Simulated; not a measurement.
# Mn2I4, PBE: a self-consistent calculation at fixed positions

Program: an electronic-structure code (development build), plane waves with its own PAW datasets. The cell is a known structure type with other elements put in, then strained and with its atoms displaced. It was generated, and needn't be a real material.

## Input

Lengths are in Å, energies in eV and positions fractional. Keys for the starting density, mixing and convergence are left out.

```yaml
crystal:
  lattice:
    - [4.488198, 0.002067, 0.008552]
    - [1.016481, 6.965492, -0.004891]
    - [2.0696, 0.891148, 7.064145]
  atoms:
    - { symbol: Mn, position: [0.616749, 0.1709, 0.978907] }
    - { symbol: Mn, position: [0.394149, 0.859875, 0.051133] }
    - { symbol: I, position: [0.430413, 0.214187, 0.686963] }
    - { symbol: I, position: [0.545471, 0.765139, 0.305643] }
    - { symbol: I, position: [0.203591, 0.305128, 0.196646] }
    - { symbol: I, position: [0.829116, 0.68427, 0.828628] }
kpoints:
  mp_grid: { grid: [4, 3, 3], shift: [0.5, 0.0, 0.0] }
magnetization:
  spin_polarized: false
scf:
  occupations: { method: fermi_dirac }
  lower_state_search: "off"
hamiltonian:
  pseudopotentials: { kind: paw }
  xc: pbe
basis:
  ecutwfc: 420
```

## Result

- Free energy: -37845.0732 eV per cell, -6307.5122 eV per atom (its zero depends on the PAW datasets)
- Energy extrapolated to zero smearing: -37844.8805 eV per cell
- Valence electrons: 98
- k-points at the start of the run: 18
- Spin: not polarised

Electrons near each atom are the smooth valence density's integral over a sphere (radii in Å: Mn 1.40, I 1.40). The spheres may overlap, only waves up to 11 Å⁻¹ are summed, and the values aren't ionic charges.

| Atom | Electrons |
|---|---|
| Mn 1 | 14.48 |
| Mn 2 | 14.69 |
| I 3 | 15.08 |
| I 4 | 15.27 |
| I 5 | 15.17 |
| I 6 | 15.08 |

Long-wave Fourier components of the smooth valence density, as its integral over the cell times exp(-iG·r), in electrons:

| h k l | d, Å | Re | Im |
|---|---|---|---|
| 0 0 1 | 7.061 | 28.0 | -3.70 |
| 0 1 0 | 6.911 | 8.94 | -1.54 |
| 0 1 1 | 5.277 | 14.7 | -0.18 |
| 0 1 -1 | 4.659 | 1.49 | 1.03 |
| 1 0 0 | 4.283 | -33.1 | -2.18 |
| 1 0 1 | 4.185 | -21.9 | 7.63 |
| 1 1 1 | 3.898 | -28.3 | -0.33 |
| 1 1 0 | 3.827 | -33.8 | -0.27 |
| 0 0 2 | 3.530 | -12.1 | -2.26 |
| 1 -1 0 | 3.479 | -0.89 | -3.52 |
| 0 2 0 | 3.456 | -45.7 | -2.24 |
| 1 -1 1 | 3.328 | 19.2 | -3.04 |
| 0 1 2 | 3.315 | -8.31 | -6.14 |
| 1 0 -1 | 3.296 | 8.64 | -1.35 |

This state isn't known to be the ground state.
